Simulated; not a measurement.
# NdP, r2SCAN: a self-consistent calculation at fixed positions

Program: an electronic-structure code (development build), plane waves with its own PAW datasets. The cell is a known structure type with other elements put in, at an estimated volume. It was generated, and needn't be a real material.

## Input

Lengths are in Å, energies in eV and positions fractional. Keys for the starting density, mixing and convergence are left out.

```yaml
crystal:
  lattice:
    - [0.0, 2.925927, 2.925927]
    - [2.925927, 0.0, 2.925927]
    - [2.925927, 2.925927, 0.0]
  atoms:
    - { symbol: Nd, position: [0.5, 0.5, 0.5] }
    - { symbol: P, position: [0.0, 0.0, 0.0] }
kpoints:
  mp_grid: { grid: [5, 5, 5], shift: [0.0, 0.0, 0.0] }
magnetization:
  spin_polarized: false
scf:
  occupations: { method: fermi_dirac }
  lower_state_search: "off"
hamiltonian:
  pseudopotentials: { kind: paw }
  xc: r2scan
basis:
  ecutwfc: 500
```

## Result

- Free energy: -8104.9808 eV per cell, -4052.4904 eV per atom (its zero depends on the PAW datasets)
- Energy extrapolated to zero smearing: -8104.7959 eV per cell
- Valence electrons: 19
- k-points at the start of the run: 10
- Spin: not polarised

Electrons near each atom are the smooth valence density's integral over a sphere (radii in Å: Nd 1.40, P 1.39). The spheres may overlap, only waves up to 11 Å⁻¹ are summed, and the values aren't ionic charges.

| Atom | Electrons |
|---|---|
| Nd 1 | 11.46 |
| P 2 | 4.59 |

Long-wave Fourier components of the smooth valence density, as its integral over the cell times exp(-iG·r), in electrons:

| h k l | d, Å | Re | Im |
|---|---|---|---|
| 1 1 1 | 3.379 | -5.12 | 0.00 |
| 0 0 1 | 3.379 | -5.12 | 0.00 |
| 0 1 0 | 3.379 | -5.12 | 0.00 |
| 1 0 0 | 3.379 | -5.12 | 0.00 |
| 0 1 1 | 2.926 | 8.03 | 0.00 |
| 1 0 1 | 2.926 | 8.03 | 0.00 |
| 1 1 0 | 2.926 | 8.03 | 0.00 |
| 1 1 2 | 2.069 | 3.77 | 0.00 |
| 1 -1 0 | 2.069 | 3.77 | 0.00 |
| 0 1 -1 | 2.069 | 3.77 | 0.00 |
| 1 0 -1 | 2.069 | 3.77 | 0.00 |
| 1 2 1 | 2.069 | 3.77 | 0.00 |
| 2 1 1 | 2.069 | 3.77 | 0.00 |
| 0 2 1 | 1.764 | -2.22 | 0.00 |

A later search on this cell and these settings reached a state 32 meV per atom lower, so the state above isn't the ground state.
